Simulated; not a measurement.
# Te4Au4I4, PBE: a self-consistent calculation at fixed positions

Program: an electronic-structure code (development build), plane waves with its own PAW datasets. The cell is a slab in vacuum. It was generated, and needn't be a real material.

## Input

Lengths are in Å, energies in eV and positions fractional. Keys for the starting density, mixing and convergence are left out.

```yaml
crystal:
  lattice:
    - [10.188195, 0.0, 0.0]
    - [-1.234873, -7.157928, 0.0]
    - [0.0, 0.0, 16.239914]
  atoms:
    - { symbol: Te, position: [0.101684, 0.015753, 0.01624] }
    - { symbol: Te, position: [0.210906, 0.668731, 0.28144] }
    - { symbol: Te, position: [0.820785, 0.020944, 0.062815] }
    - { symbol: Te, position: [0.228536, 0.543335, 0.083718] }
    - { symbol: Au, position: [0.000255, 0.288472, 0.092293] }
    - { symbol: Au, position: [0.326881, 0.383508, 0.225372] }
    - { symbol: Au, position: [0.442782, 0.9355, 0.289589] }
    - { symbol: Au, position: [0.140653, 0.828296, 0.151376] }
    - { symbol: I, position: [0.843803, 0.490585, 0.163306] }
    - { symbol: I, position: [0.409982, 0.166563, 0.118759] }
    - { symbol: I, position: [0.597417, 0.748729, 0.217251] }
    - { symbol: I, position: [0.005208, 0.03068, 0.264641] }
kpoints:
  mp_grid: { grid: [2, 3, 1], shift: [0.0, 0.0, 0.0] }
magnetization:
  spin_polarized: false
scf:
  occupations: { method: fermi_dirac }
  lower_state_search: "off"
hamiltonian:
  pseudopotentials: { kind: paw }
  xc: pbe
basis:
  ecutwfc: 420
```

## Result

- Free energy: -110566.4962 eV per cell, -9213.8747 eV per atom (its zero depends on the PAW datasets)
- Energy extrapolated to zero smearing: -110566.3855 eV per cell
- Valence electrons: 208
- k-points at the start of the run: 4
- Spin: not polarised

Electrons near each atom are the smooth valence density's integral over a sphere (radii in Å: Te 1.40, Au 1.40, I 1.40). The spheres may overlap, only waves up to 11 Å⁻¹ are summed, and the values aren't ionic charges.

| Atom | Electrons |
|---|---|
| Te 1 | 14.03 |
| Te 2 | 14.05 |
| Te 3 | 14.02 |
| Te 4 | 14.03 |
| Au 5 | 17.99 |
| Au 6 | 17.78 |
| Au 7 | 17.75 |
| Au 8 | 17.92 |
| I 9 | 15.07 |
| I 10 | 15.09 |
| I 11 | 15.08 |
| I 12 | 15.02 |

Long-wave Fourier components of the smooth valence density, as its integral over the cell times exp(-iG·r), in electrons:

| h k l | d, Å | Re | Im |
|---|---|---|---|
| 0 0 1 | 16.240 | 87.8 | -151 |
| 1 0 0 | 10.040 | 26.8 | -47.7 |
| 1 0 1 | 8.540 | -2.55 | -17.0 |
| 1 0 -1 | 8.540 | 69.5 | -8.24 |
| 0 0 2 | 8.120 | -48.5 | -83.1 |
| 0 1 0 | 7.158 | 21.9 | 4.95 |
| 0 1 1 | 6.550 | 21.8 | -24.5 |
| 0 1 -1 | 6.550 | -5.62 | -10.3 |
| 1 -1 0 | 6.362 | 0.89 | 17.6 |
| 1 0 2 | 6.314 | 22.0 | -8.32 |
| 1 0 -2 | 6.314 | 36.3 | 41.0 |
| 1 -1 1 | 5.924 | 20.0 | 10.9 |
| 1 -1 -1 | 5.924 | -1.79 | 0.64 |
| 0 0 3 | 5.413 | -17.0 | 0.62 |

This state isn't known to be the ground state.
